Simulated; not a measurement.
# Bi2Cl2O2, r2SCAN: a self-consistent calculation at fixed positions

Program: an electronic-structure code (development build), plane waves with its own PAW datasets. The cell is strained, with displaced atoms. It was generated, and needn't be a real material.

## Input

Lengths are in Å, energies in eV and positions fractional. Keys for the starting density, mixing and convergence are left out.

```yaml
crystal:
  lattice:
    - [3.876505, -0.022043, -0.007761]
    - [-0.022043, 4.009563, 0.024335]
    - [-0.014679, 0.046027, 7.348493]
  atoms:
    - { symbol: Bi, position: [0.226394, 0.269842, 0.329662] }
    - { symbol: Bi, position: [0.746825, 0.753298, 0.704197] }
    - { symbol: Cl, position: [0.770094, 0.748421, 0.153029] }
    - { symbol: Cl, position: [0.300367, 0.223244, 0.860091] }
    - { symbol: O, position: [0.743752, 0.280782, 0.48642] }
    - { symbol: O, position: [0.279565, 0.684963, 0.492985] }
kpoints:
  mp_grid: { grid: [5, 5, 3], shift: [0.5, 0.0, 0.0] }
magnetization:
  spin_polarized: false
scf:
  occupations: { method: methfessel_paxton, width: 0.1305 }
  lower_state_search: "off"
hamiltonian:
  pseudopotentials: { kind: paw }
  xc: r2scan
basis:
  ecutwfc: 500
```

## Result

- Free energy: -28128.3582 eV per cell, -4688.0597 eV per atom (its zero depends on the PAW datasets)
- Energy extrapolated to zero smearing: -28128.3582 eV per cell
- Valence electrons: 56
- k-points at the start of the run: 38
- Spin: not polarised

Electrons near each atom are the smooth valence density's integral over a sphere (radii in Å: Bi 1.40, Cl 1.28, O 0.95). The spheres may overlap, only waves up to 11 Å⁻¹ are summed, and the values aren't ionic charges.

| Atom | Electrons |
|---|---|
| Bi 1 | 12.71 |
| Bi 2 | 12.42 |
| Cl 3 | 6.24 |
| Cl 4 | 6.22 |
| O 5 | 5.65 |
| O 6 | 5.67 |

Long-wave Fourier components of the smooth valence density, as its integral over the cell times exp(-iG·r), in electrons:

| h k l | d, Å | Re | Im |
|---|---|---|---|
| 0 0 1 | 7.348 | -13.9 | -0.12 |
| 0 1 0 | 4.009 | -3.29 | -0.19 |
| 1 0 0 | 3.876 | -0.76 | 0.39 |
| 0 0 2 | 3.674 | -5.30 | 4.18 |
| 0 1 1 | 3.538 | -6.18 | 3.70 |
| 0 1 -1 | 3.501 | 13.7 | -0.06 |
| 1 0 -1 | 3.434 | 9.52 | 4.15 |
| 1 0 1 | 3.423 | -9.51 | -1.19 |
| 1 -1 0 | 2.802 | 12.5 | 1.69 |
| 1 1 0 | 2.771 | -12.2 | 0.95 |
| 0 1 2 | 2.725 | 13.5 | -3.25 |
| 0 1 -2 | 2.692 | -17.7 | -2.19 |
| 1 0 -2 | 2.672 | -15.8 | -2.02 |
| 1 0 2 | 2.661 | 13.1 | -2.89 |

This state isn't known to be the ground state.
